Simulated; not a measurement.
# Cs2H6Sn6, PBEsol: a self-consistent calculation at fixed positions

Program: an electronic-structure code (development build), plane waves with its own PAW datasets. The cell is a known structure type with other elements put in, at an estimated volume. It was generated, and needn't be a real material.

## Input

Lengths are in Å, energies in eV and positions fractional. Keys for the starting density, mixing and convergence are left out.

```yaml
crystal:
  lattice:
    - [0.0, 5.689977, 5.689977]
    - [5.689977, 0.0, 5.689977]
    - [5.689977, 5.689977, 0.0]
  atoms:
    - { symbol: Cs, position: [0.25, 0.25, 0.25] }
    - { symbol: Cs, position: [0.75, 0.75, 0.75] }
    - { symbol: H, position: [0.7565, 0.2435, 0.2435] }
    - { symbol: H, position: [0.2435, 0.7565, 0.2435] }
    - { symbol: H, position: [0.2435, 0.7565, 0.7565] }
    - { symbol: H, position: [0.7565, 0.2435, 0.7565] }
    - { symbol: H, position: [0.2435, 0.2435, 0.7565] }
    - { symbol: H, position: [0.7565, 0.7565, 0.2435] }
    - { symbol: Sn, position: [0.8726, 0.1274, 0.1274] }
    - { symbol: Sn, position: [0.1274, 0.8726, 0.1274] }
    - { symbol: Sn, position: [0.1274, 0.8726, 0.8726] }
    - { symbol: Sn, position: [0.8726, 0.1274, 0.8726] }
    - { symbol: Sn, position: [0.1274, 0.1274, 0.8726] }
    - { symbol: Sn, position: [0.8726, 0.8726, 0.1274] }
kpoints:
  mp_grid: { grid: [3, 3, 3], shift: [0.0, 0.0, 0.0] }
magnetization:
  spin_polarized: false
scf:
  occupations: { method: fermi_dirac }
  lower_state_search: "off"
hamiltonian:
  pseudopotentials: { kind: paw }
  xc: pbesol
basis:
  ecutwfc: 420
```

## Result

- Free energy: -46879.6102 eV per cell, -3348.5436 eV per atom (its zero depends on the PAW datasets)
- Energy extrapolated to zero smearing: -46879.4923 eV per cell
- Valence electrons: 108
- k-points at the start of the run: 4
- Spin: not polarised

Electrons near each atom are the smooth valence density's integral over a sphere (radii in Å: Cs 1.40, H 0.66, Sn 1.40). The spheres may overlap, only waves up to 11 Å⁻¹ are summed, and the values aren't ionic charges.

| Atom | Electrons |
|---|---|
| Cs 1 | 6.68 |
| Cs 2 | 6.68 |
| H 3 | 0.91 |
| H 4 | 0.91 |
| H 5 | 0.91 |
| H 6 | 0.91 |
| H 7 | 0.91 |
| H 8 | 0.91 |
| Sn 9 | 15.29 |
| Sn 10 | 15.29 |
| Sn 11 | 15.29 |
| Sn 12 | 15.29 |
| Sn 13 | 15.29 |
| Sn 14 | 15.29 |

Long-wave Fourier components of the smooth valence density, as its integral over the cell times exp(-iG·r), in electrons:

| h k l | d, Å | Re | Im |
|---|---|---|---|
| 0 0 1 | 6.570 | 51.3 | 0.00 |
| 0 1 0 | 6.570 | 51.3 | 0.00 |
| 1 0 0 | 6.570 | 51.3 | 0.00 |
| 1 1 1 | 6.570 | 51.3 | 0.00 |
| 0 1 1 | 5.690 | 35.2 | 0.00 |
| 1 0 1 | 5.690 | 35.2 | 0.00 |
| 1 1 0 | 5.690 | 35.2 | 0.00 |
| 0 1 -1 | 4.023 | 26.6 | 0.00 |
| 1 0 -1 | 4.023 | 26.6 | 0.00 |
| 1 1 2 | 4.023 | 26.6 | 0.00 |
| 1 2 1 | 4.023 | 26.6 | 0.00 |
| 1 -1 0 | 4.023 | 26.6 | 0.00 |
| 2 1 1 | 4.023 | 26.6 | 0.00 |
| 0 1 2 | 3.431 | 11.9 | 0.00 |

This state isn't known to be the ground state.
